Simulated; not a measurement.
# Yb2Cu2Si2, PBEsol: a self-consistent calculation at fixed positions

Program: an electronic-structure code (development build), plane waves with its own PAW datasets. The cell is strained, with displaced atoms. It was generated, and needn't be a real material.

## Input

Lengths are in Å, energies in eV and positions fractional. Keys for the starting density, mixing and convergence are left out.

```yaml
crystal:
  lattice:
    - [2.093069, 3.648732, 0.051537]
    - [-2.073998, 3.637722, -0.035437]
    - [0.150574, 0.016092, 7.171527]
  atoms:
    - { symbol: Yb, position: [0.968751, 0.031582, 0.00242] }
    - { symbol: Yb, position: [0.032097, 0.989079, 0.49782] }
    - { symbol: Cu, position: [0.363936, 0.337027, 0.257478] }
    - { symbol: Cu, position: [0.703659, 0.712809, 0.740034] }
    - { symbol: Si, position: [0.316022, 0.350483, 0.769993] }
    - { symbol: Si, position: [0.673064, 0.699079, 0.252792] }
kpoints:
  mp_grid: { grid: [5, 5, 3], shift: [0.0, 0.5, 0.5] }
magnetization:
  spin_polarized: false
scf:
  occupations: { method: fermi_dirac }
  lower_state_search: "off"
hamiltonian:
  pseudopotentials: { kind: paw }
  xc: pbesol
basis:
  ecutwfc: 420
```

## Result

- Free energy: -41776.4419 eV per cell, -6962.7403 eV per atom (its zero depends on the PAW datasets)
- Energy extrapolated to zero smearing: -41776.2885 eV per cell
- Valence electrons: 94
- k-points at the start of the run: 38
- Spin: not polarised

Electrons near each atom are the smooth valence density's integral over a sphere (radii in Å: Yb 1.40, Cu 1.40, Si 1.40). The spheres may overlap, only waves up to 11 Å⁻¹ are summed, and the values aren't ionic charges.

| Atom | Electrons |
|---|---|
| Yb 1 | 22.12 |
| Yb 2 | 22.09 |
| Cu 3 | 18.80 |
| Cu 4 | 18.83 |
| Si 5 | 3.45 |
| Si 6 | 3.46 |

Long-wave Fourier components of the smooth valence density, as its integral over the cell times exp(-iG·r), in electrons:

| h k l | d, Å | Re | Im |
|---|---|---|---|
| 0 0 1 | 7.167 | -1.62 | -0.68 |
| 1 1 0 | 3.643 | 15.7 | 4.95 |
| 1 0 0 | 3.623 | 19.3 | 3.06 |
| 0 1 0 | 3.607 | 22.5 | -0.21 |
| 0 0 2 | 3.583 | 1.72 | -0.04 |
| 1 0 1 | 3.285 | -22.7 | 11.5 |
| 0 1 -1 | 3.267 | 25.4 | -8.55 |
| 1 1 1 | 3.253 | 20.8 | -6.48 |
| 1 1 -1 | 3.242 | -18.6 | 10.9 |
| 1 0 -1 | 3.185 | 23.9 | 1.03 |
| 0 1 1 | 3.179 | -24.9 | -1.51 |
| 1 0 2 | 2.598 | 45.3 | -3.28 |
| 0 1 -2 | 2.587 | 37.3 | -3.16 |
| 1 1 2 | 2.560 | 43.5 | -7.20 |

This state isn't known to be the ground state.
